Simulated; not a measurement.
# Tm2Pb6, PBE: a self-consistent calculation at fixed positions

Program: an electronic-structure code (development build), plane waves with its own PAW datasets. The cell is strained, with displaced atoms. It was generated, and needn't be a real material.

## Input

Lengths are in Å, energies in eV and positions fractional. Keys for the starting density, mixing and convergence are left out.

```yaml
crystal:
  lattice:
    - [9.553862, -0.000924, 0.022123]
    - [-0.000462, 4.796587, -0.002621]
    - [0.011062, -0.002621, 4.811055]
  atoms:
    - { symbol: Tm, position: [0.006351, 0.01374, 0.983476] }
    - { symbol: Tm, position: [0.489908, 0.016496, 0.982475] }
    - { symbol: Pb, position: [0.009458, 0.482515, 0.496359] }
    - { symbol: Pb, position: [0.50139, 0.495902, 0.499386] }
    - { symbol: Pb, position: [0.251567, 0.014429, 0.470599] }
    - { symbol: Pb, position: [0.761647, 0.010971, 0.514093] }
    - { symbol: Pb, position: [0.247995, 0.510876, 0.014098] }
    - { symbol: Pb, position: [0.742696, 0.475521, 0.976297] }
kpoints:
  mp_grid: { grid: [2, 4, 4], shift: [0.0, 0.5, 0.5] }
magnetization:
  spin_polarized: false
scf:
  occupations: { method: fermi_dirac }
  lower_state_search: "off"
hamiltonian:
  pseudopotentials: { kind: paw }
  xc: pbe
basis:
  ecutwfc: 420
```

## Result

- Free energy: -97263.6454 eV per cell, -12157.9557 eV per atom (its zero depends on the PAW datasets)
- Energy extrapolated to zero smearing: -97263.2886 eV per cell
- Valence electrons: 130
- k-points at the start of the run: 16
- Spin: not polarised

Electrons near each atom are the smooth valence density's integral over a sphere (radii in Å: Tm 1.40, Pb 1.40). The spheres may overlap, only waves up to 11 Å⁻¹ are summed, and the values aren't ionic charges.

| Atom | Electrons |
|---|---|
| Tm 1 | 20.90 |
| Tm 2 | 20.89 |
| Pb 3 | 12.08 |
| Pb 4 | 12.06 |
| Pb 5 | 12.09 |
| Pb 6 | 12.07 |
| Pb 7 | 12.09 |
| Pb 8 | 12.07 |

Long-wave Fourier components of the smooth valence density, as its integral over the cell times exp(-iG·r), in electrons:

| h k l | d, Å | Re | Im |
|---|---|---|---|
| 1 0 0 | 9.554 | 0.39 | -2.97 |
| 0 0 1 | 4.811 | 17.1 | 3.47 |
| 0 1 0 | 4.797 | 17.3 | -7.72 |
| 2 0 0 | 4.777 | 17.2 | -0.02 |
| 1 0 1 | 4.305 | -5.79 | -1.90 |
| 1 0 -1 | 4.289 | 3.97 | -1.30 |
| 1 -1 0 | 4.287 | -0.66 | -0.85 |
| 1 1 0 | 4.286 | 2.82 | -1.81 |
| 0 1 -1 | 3.399 | 16.3 | -3.96 |
| 2 0 1 | 3.398 | 16.2 | 3.24 |
| 0 1 1 | 3.395 | 17.3 | 1.08 |
| 2 -1 0 | 3.385 | 16.5 | 6.57 |
| 2 1 0 | 3.384 | 16.5 | 1.98 |
| 2 0 -1 | 3.382 | 16.4 | -4.09 |

This state isn't known to be the ground state.
